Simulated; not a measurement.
# Ir6Hf2, PBE: a self-consistent calculation at fixed positions

Program: an electronic-structure code (development build), plane waves with its own PAW datasets. The cell is a slab in vacuum. It was generated, and needn't be a real material.

## Input

Lengths are in Å, energies in eV and positions fractional. Keys for the starting density, mixing and convergence are left out.

```yaml
crystal:
  lattice:
    - [5.545288, 0.0, 0.0]
    - [-0.017779, -3.902018, 0.0]
    - [0.0, 0.0, 21.28961064]
  atoms:
    - { symbol: Ir, position: [0.888014, 0.465228, 0.40687099] }
    - { symbol: Ir, position: [0.405349, 0.44282, 0.52890845] }
    - { symbol: Ir, position: [0.360821, 0.52833, 0.39925578] }
    - { symbol: Ir, position: [0.918623, 0.438063, 0.53081029] }
    - { symbol: Ir, position: [0.161552, 0.996754, 0.46631691] }
    - { symbol: Ir, position: [0.659266, 0.93736, 0.60074423] }
    - { symbol: Hf, position: [0.64563, 0.971674, 0.45635806] }
    - { symbol: Hf, position: [0.194478, 0.973979, 0.58964399] }
kpoints:
  mp_grid: { grid: [3, 5, 1], shift: [0.0, 0.0, 0.0] }
magnetization:
  spin_polarized: false
scf:
  occupations: { method: fermi_dirac }
  lower_state_search: "off"
hamiltonian:
  pseudopotentials: { kind: paw }
  xc: pbe
efield:
  axis: 3
  dipole_correction: true
basis:
  ecutwfc: 420
```

## Result

- Free energy: -103051.7134 eV per cell, -12881.4642 eV per atom (its zero depends on the PAW datasets)
- Energy extrapolated to zero smearing: -103051.5621 eV per cell
- Valence electrons: 154
- k-points at the start of the run: 8
- Spin: not polarised

Electrons near each atom are the smooth valence density's integral over a sphere (radii in Å: Ir 1.40, Hf 1.40). The spheres may overlap, only waves up to 11 Å⁻¹ are summed, and the values aren't ionic charges.

| Atom | Electrons |
|---|---|
| Ir 1 | 16.04 |
| Ir 2 | 16.24 |
| Ir 3 | 15.93 |
| Ir 4 | 16.11 |
| Ir 5 | 16.28 |
| Ir 6 | 15.80 |
| Hf 7 | 24.33 |
| Hf 8 | 24.25 |

Long-wave Fourier components of the smooth valence density, as its integral over the cell times exp(-iG·r), in electrons:

| h k l | d, Å | Re | Im |
|---|---|---|---|
| 0 0 1 | 21.290 | -137 | 0.22 |
| 0 0 2 | 10.645 | 93.1 | 0.18 |
| 0 0 3 | 7.096 | -39.1 | -1.56 |
| 1 0 0 | 5.545 | -4.02 | -5.97 |
| 1 0 1 | 5.366 | 8.51 | 6.20 |
| 1 0 -1 | 5.366 | -1.77 | 3.57 |
| 0 0 4 | 5.322 | -6.77 | 3.93 |
| 1 0 2 | 4.918 | -11.9 | -4.82 |
| 1 0 -2 | 4.918 | 8.20 | 0.89 |
| 1 0 3 | 4.370 | 14.6 | 2.79 |
| 1 0 -3 | 4.370 | -13.5 | -6.40 |
| 0 0 5 | 4.258 | 32.5 | -6.90 |
| 0 1 0 | 3.902 | 16.4 | 2.29 |
| 1 0 4 | 3.840 | -16.1 | -1.13 |

This state isn't known to be the ground state.
